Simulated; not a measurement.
# Ba2Zn2P2F2, r2SCAN: a self-consistent calculation at fixed positions

Program: an electronic-structure code (development build), plane waves with its own PAW datasets. The cell is strained, with displaced atoms. It was generated, and needn't be a real material.

## Input

Lengths are in Å, energies in eV and positions fractional. Keys for the starting density, mixing and convergence are left out.

```yaml
crystal:
  lattice:
    - [4.152989, 0.017141, -0.020781]
    - [0.017141, 4.149894, 0.006666]
    - [-0.047285, 0.015167, 9.40628]
  atoms:
    - { symbol: Ba, position: [0.27287, 0.198167, 0.335327] }
    - { symbol: Ba, position: [0.692857, 0.699291, 0.665001] }
    - { symbol: Zn, position: [0.163031, 0.806773, 0.96427] }
    - { symbol: Zn, position: [0.791721, 0.242168, 0.019081] }
    - { symbol: P, position: [0.704447, 0.722945, 0.149936] }
    - { symbol: P, position: [0.171209, 0.192989, 0.850941] }
    - { symbol: F, position: [0.255914, 0.745165, 0.509114] }
    - { symbol: F, position: [0.779458, 0.243677, 0.515832] }
kpoints:
  mp_grid: { grid: [4, 4, 2], shift: [0.5, 0.0, 0.0] }
magnetization:
  spin_polarized: false
scf:
  occupations: { method: cold, width: 0.1286 }
  lower_state_search: "off"
hamiltonian:
  pseudopotentials: { kind: paw }
  xc: r2scan
basis:
  ecutwfc: 500
```

## Result

- Free energy: -21726.9250 eV per cell, -2715.8656 eV per atom (its zero depends on the PAW datasets)
- Energy extrapolated to zero smearing: -21726.9250 eV per cell
- Valence electrons: 68
- k-points at the start of the run: 16
- Spin: not polarised

Electrons near each atom are the smooth valence density's integral over a sphere (radii in Å: Ba 1.40, Zn 1.40, P 1.39, F 0.96). The spheres may overlap, only waves up to 11 Å⁻¹ are summed, and the values aren't ionic charges.

| Atom | Electrons |
|---|---|
| Ba 1 | 7.37 |
| Ba 2 | 7.44 |
| Zn 3 | 11.72 |
| Zn 4 | 11.50 |
| P 5 | 4.52 |
| P 6 | 5.03 |
| F 7 | 6.77 |
| F 8 | 6.75 |

Long-wave Fourier components of the smooth valence density, as its integral over the cell times exp(-iG·r), in electrons:

| h k l | d, Å | Re | Im |
|---|---|---|---|
| 0 0 1 | 9.406 | 5.37 | 2.27 |
| 0 0 2 | 4.703 | 23.6 | -0.03 |
| 1 0 0 | 4.153 | 6.45 | 0.98 |
| 0 1 0 | 4.150 | 4.57 | -0.43 |
| 1 0 -1 | 3.813 | 9.23 | -0.22 |
| 0 1 1 | 3.801 | -2.51 | -1.49 |
| 0 1 -1 | 3.792 | 10.4 | 0.02 |
| 1 0 1 | 3.785 | 6.46 | 3.28 |
| 0 0 3 | 3.135 | 7.34 | 5.02 |
| 1 0 -2 | 3.128 | -7.62 | -2.09 |
| 0 1 2 | 3.117 | 6.87 | 3.09 |
| 0 1 -2 | 3.107 | -0.69 | -5.38 |
| 1 0 2 | 3.098 | 22.9 | 4.60 |
| 1 1 0 | 2.948 | 18.7 | -5.92 |

This state isn't known to be the ground state.
